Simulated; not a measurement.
# Ti, PBE: a self-consistent calculation at fixed positions

Program: an electronic-structure code (development build), plane waves with its own PAW datasets. The system is an isolated atom, molecule or cluster in a periodic box.

## Input

Lengths are in Å, energies in eV and positions fractional. Keys for the starting density, mixing and convergence are left out.

```yaml
crystal:
  lattice:
    - [6.505973, 0.0, 0.0]
    - [0.0, 6.145373, 0.0]
    - [0.0, 0.0, 8.833857]
  atoms:
    - { symbol: Ti, position: [0.322949, 0.540789, 0.124424] }
kpoints:
  mp_grid: { grid: [1, 1, 1], shift: [0.0, 0.0, 0.0] }
magnetization:
  spin_polarized: false
scf:
  occupations: { method: fermi_dirac }
  lower_state_search: "off"
hamiltonian:
  pseudopotentials: { kind: paw }
  xc: pbe
basis:
  ecutwfc: 420
```

## Result

- Free energy: -2493.9920 eV per cell, -2493.9920 eV per atom (its zero depends on the PAW datasets)
- Energy extrapolated to zero smearing: -2493.7266 eV per cell
- Valence electrons: 12
- k-points at the start of the run: 1
- Spin: not polarised

Electrons near each atom are the smooth valence density's integral over a sphere (radii in Å: Ti 1.40). The spheres may overlap, only waves up to 11 Å⁻¹ are summed, and the values aren't ionic charges.

| Atom | Electrons |
|---|---|
| Ti 1 | 10.25 |

Long-wave Fourier components of the smooth valence density, as its integral over the cell times exp(-iG·r), in electrons:

| h k l | d, Å | Re | Im |
|---|---|---|---|
| 0 0 1 | 8.834 | 7.83 | -7.77 |
| 1 0 0 | 6.506 | -4.54 | -9.20 |
| 0 1 0 | 6.145 | -9.73 | 2.55 |
| 1 0 1 | 5.239 | -9.11 | -3.13 |
| 1 0 -1 | 5.239 | 3.06 | -9.13 |
| 0 1 1 | 5.045 | -4.81 | 8.15 |
| 0 1 -1 | 5.045 | -8.19 | -4.75 |
| 1 1 0 | 4.468 | 5.88 | 6.78 |
| 1 -1 0 | 4.468 | 1.80 | 8.80 |
| 0 0 2 | 4.417 | 0.07 | -9.10 |
| 1 1 1 | 3.987 | 8.51 | 0.63 |
| 1 1 -1 | 3.987 | -0.57 | 8.52 |
| 1 -1 1 | 3.987 | 7.11 | 4.73 |
| 1 -1 -1 | 3.987 | -4.68 | 7.14 |

This state isn't known to be the ground state.
